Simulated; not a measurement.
# Ni2Ti2, HSE06: a self-consistent calculation at fixed positions

Program: an electronic-structure code (development build), plane waves with its own PAW datasets. The cell matches entry 1522310 of the Crystallography Open Database, at 1.015 times its volume per atom.

## Input

Lengths are in Å, energies in eV and positions fractional. Keys for the starting density, mixing and convergence are left out.

```yaml
crystal:
  lattice:
    - [4.6693944, 0.0, 0.0]
    - [0.0, 4.12868536, 0.0]
    - [-0.39427538, 0.0, 2.8857782]
  atoms:
    - { symbol: Ni, position: [0.6752, 0.25, 0.0372], spin: 2.0 }
    - { symbol: Ni, position: [0.3248, 0.75, 0.9628], spin: -2.0 }
    - { symbol: Ti, position: [0.2164, 0.25, 0.4176], spin: 1.0 }
    - { symbol: Ti, position: [0.7836, 0.75, 0.5824], spin: -1.0 }
kpoints:
  mp_grid: { grid: [4, 4, 6], shift: [0, 0, 0] }
magnetization:
  spin_polarized: true
scf:
  occupations: { method: fermi_dirac }
hamiltonian:
  pseudopotentials: { kind: paw }
  xc: hse06
basis:
  ecutwfc: 420
```

## Result

- Free energy: -16674.8095 eV per cell, -4168.7024 eV per atom (its zero depends on the PAW datasets)
- Energy extrapolated to zero smearing: -16674.7869 eV per cell
- Valence electrons: 60
- k-points at the start of the run: 42
- Spin: collinear
- Total spin moment of the cell: about 0.0 μB

Electrons near each atom are the smooth valence density's integral over a sphere (radii in Å: Ni 1.38, Ti 1.40). The spheres may overlap, only waves up to 11 Å⁻¹ are summed, and the values aren't ionic charges. The spin moments are the program's own, from other spheres that don't overlap.

| Atom | Electrons | Spin moment, μB |
|---|---|---|
| Ni 1 | 17.93 | 0.71 |
| Ni 2 | 17.93 | -0.71 |
| Ti 3 | 11.00 | 0.18 |
| Ti 4 | 11.00 | -0.18 |

Long-wave Fourier components of the smooth valence density, as its integral over the cell times exp(-iG·r), in electrons:

| h k l | d, Å | Re | Im |
|---|---|---|---|
| 1 0 0 | 4.626 | -10.4 | 0.00 |
| 1 1 0 | 3.080 | 10.2 | 0.00 |
| 1 -1 0 | 3.080 | -10.2 | 0.00 |
| 0 0 1 | 2.886 | 14.0 | 0.00 |
| 1 0 -1 | 2.612 | -12.5 | 0.00 |
| 0 1 1 | 2.365 | -11.2 | 0.00 |
| 0 1 -1 | 2.365 | 11.2 | 0.00 |
| 2 0 0 | 2.313 | -24.0 | 0.00 |
| 1 0 1 | 2.312 | -12.9 | 0.00 |
| 1 1 -1 | 2.208 | 27.4 | 0.00 |
| 1 -1 -1 | 2.208 | -27.4 | 0.00 |
| 0 2 0 | 2.064 | -31.2 | 0.00 |
| 2 1 0 | 2.018 | -20.8 | 0.00 |
| 2 -1 0 | 2.018 | 20.8 | 0.00 |

This state isn't known to be the ground state.
